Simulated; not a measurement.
# KRu4O8, PBEsol: a self-consistent calculation at fixed positions

Program: an electronic-structure code (development build), plane waves with its own PAW datasets. The cell is a slab in vacuum. It was generated, and needn't be a real material.

## Input

Lengths are in Å, energies in eV and positions fractional. Keys for the starting density, mixing and convergence are left out.

```yaml
crystal:
  lattice:
    - [7.062357, 0.0, 0.0]
    - [-0.173792, -7.068496, 0.0]
    - [0.0, 0.0, 12.611235]
  atoms:
    - { symbol: K, position: [0.930588, 0.056803, 0.114169] }
    - { symbol: Ru, position: [0.492595, 0.212241, 0.035616] }
    - { symbol: Ru, position: [0.139652, 0.530121, 0.100238] }
    - { symbol: Ru, position: [0.418863, 0.869538, 0.189947] }
    - { symbol: Ru, position: [0.753497, 0.551843, 0.141916] }
    - { symbol: O, position: [0.336052, 0.982536, 0.045189] }
    - { symbol: O, position: [0.929042, 0.661129, 0.029302] }
    - { symbol: O, position: [0.563488, 0.117785, 0.183363] }
    - { symbol: O, position: [0.955805, 0.426481, 0.198455] }
    - { symbol: O, position: [0.688017, 0.403618, 0.042786] }
    - { symbol: O, position: [0.344006, 0.341543, 0.128657] }
    - { symbol: O, position: [0.216648, 0.670202, 0.197037] }
    - { symbol: O, position: [0.576587, 0.716259, 0.106318] }
kpoints:
  mp_grid: { grid: [3, 3, 1], shift: [0.5, 0.5, 0.0] }
magnetization:
  spin_polarized: false
scf:
  occupations: { method: fermi_dirac }
  lower_state_search: "off"
hamiltonian:
  pseudopotentials: { kind: paw }
  xc: pbesol
basis:
  ecutwfc: 420
```

## Result

- Free energy: -29251.0578 eV per cell, -2250.0814 eV per atom (its zero depends on the PAW datasets)
- Energy extrapolated to zero smearing: -29250.8957 eV per cell
- Valence electrons: 121
- k-points at the start of the run: 5
- Spin: not polarised

Electrons near each atom are the smooth valence density's integral over a sphere (radii in Å: K 1.40, Ru 1.40, O 0.95). The spheres may overlap, only waves up to 11 Å⁻¹ are summed, and the values aren't ionic charges.

| Atom | Electrons |
|---|---|
| K 1 | 7.80 |
| Ru 2 | 15.65 |
| Ru 3 | 16.12 |
| Ru 4 | 15.34 |
| Ru 5 | 16.52 |
| O 6 | 5.53 |
| O 7 | 5.54 |
| O 8 | 5.52 |
| O 9 | 5.69 |
| O 10 | 5.84 |
| O 11 | 5.62 |
| O 12 | 5.83 |
| O 13 | 5.72 |

Long-wave Fourier components of the smooth valence density, as its integral over the cell times exp(-iG·r), in electrons:

| h k l | d, Å | Re | Im |
|---|---|---|---|
| 0 0 1 | 12.611 | 81.5 | -73.3 |
| 0 1 0 | 7.069 | -17.2 | 2.76 |
| 1 0 0 | 7.060 | -17.1 | -2.17 |
| 0 0 2 | 6.306 | 8.00 | -80.1 |
| 0 1 1 | 6.166 | -4.66 | 7.05 |
| 0 1 -1 | 6.166 | -21.4 | -14.5 |
| 1 0 1 | 6.160 | -14.4 | 9.31 |
| 1 0 -1 | 6.160 | -8.54 | -8.30 |
| 1 -1 0 | 5.058 | -28.1 | -18.3 |
| 1 1 0 | 4.935 | -18.6 | -0.84 |
| 0 1 2 | 4.705 | 1.70 | 2.00 |
| 0 1 -2 | 4.705 | -7.31 | -29.4 |
| 1 0 2 | 4.703 | -2.79 | 11.0 |
| 1 0 -2 | 4.703 | -1.77 | -3.80 |

This state isn't known to be the ground state.
